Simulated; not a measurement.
# TlS, a composed functional: a self-consistent calculation at fixed positions

Program: an electronic-structure code (development build), plane waves with its own PAW datasets. The cell is a known structure type with other elements put in, at an estimated volume. It was generated, and needn't be a real material.

## Input

Lengths are in Å, energies in eV and positions fractional. Keys for the starting density, mixing and convergence are left out.

```yaml
crystal:
  lattice:
    - [0.0, 2.979781, 2.979781]
    - [2.979781, 0.0, 2.979781]
    - [2.979781, 2.979781, 0.0]
  atoms:
    - { symbol: Tl, position: [0.0, 0.0, 0.0] }
    - { symbol: S, position: [0.25, 0.25, 0.25] }
kpoints:
  mp_grid: { grid: [5, 5, 5], shift: [0.0, 0.0, 0.0] }
magnetization:
  spin_polarized: false
scf:
  occupations: { method: fermi_dirac }
  lower_state_search: "off"
hamiltonian:
  pseudopotentials: { kind: paw }
  xc: { exchange: rpbe, correlation: lyp }
basis:
  ecutwfc: 420
```

## Result

- Free energy: -12350.3482 eV per cell, -6175.1741 eV per atom (its zero depends on the PAW datasets)
- Energy extrapolated to zero smearing: -12350.3195 eV per cell
- Valence electrons: 19
- k-points at the start of the run: 10
- Spin: not polarised

Electrons near each atom are the smooth valence density's integral over a sphere (radii in Å: Tl 1.40, S 1.32). The spheres may overlap, only waves up to 11 Å⁻¹ are summed, and the values aren't ionic charges.

| Atom | Electrons |
|---|---|
| Tl 1 | 11.40 |
| S 2 | 5.40 |

Long-wave Fourier components of the smooth valence density, as its integral over the cell times exp(-iG·r), in electrons:

| h k l | d, Å | Re | Im |
|---|---|---|---|
| 0 0 1 | 3.441 | 7.89 | -3.28 |
| 0 1 0 | 3.441 | 7.89 | -3.28 |
| 1 0 0 | 3.441 | 7.89 | -3.28 |
| 1 1 1 | 3.441 | 7.89 | 3.28 |
| 0 1 1 | 2.980 | 4.26 | 0.00 |
| 1 0 1 | 2.980 | 4.26 | 0.00 |
| 1 1 0 | 2.980 | 4.26 | 0.00 |
| 0 1 -1 | 2.107 | 5.25 | 0.00 |
| 1 0 -1 | 2.107 | 5.25 | 0.00 |
| 1 1 2 | 2.107 | 5.25 | 0.00 |
| 1 2 1 | 2.107 | 5.25 | 0.00 |
| 1 -1 0 | 2.107 | 5.25 | 0.00 |
| 2 1 1 | 2.107 | 5.25 | 0.00 |
| 0 1 2 | 1.797 | 3.04 | 0.43 |

This state isn't known to be the ground state.
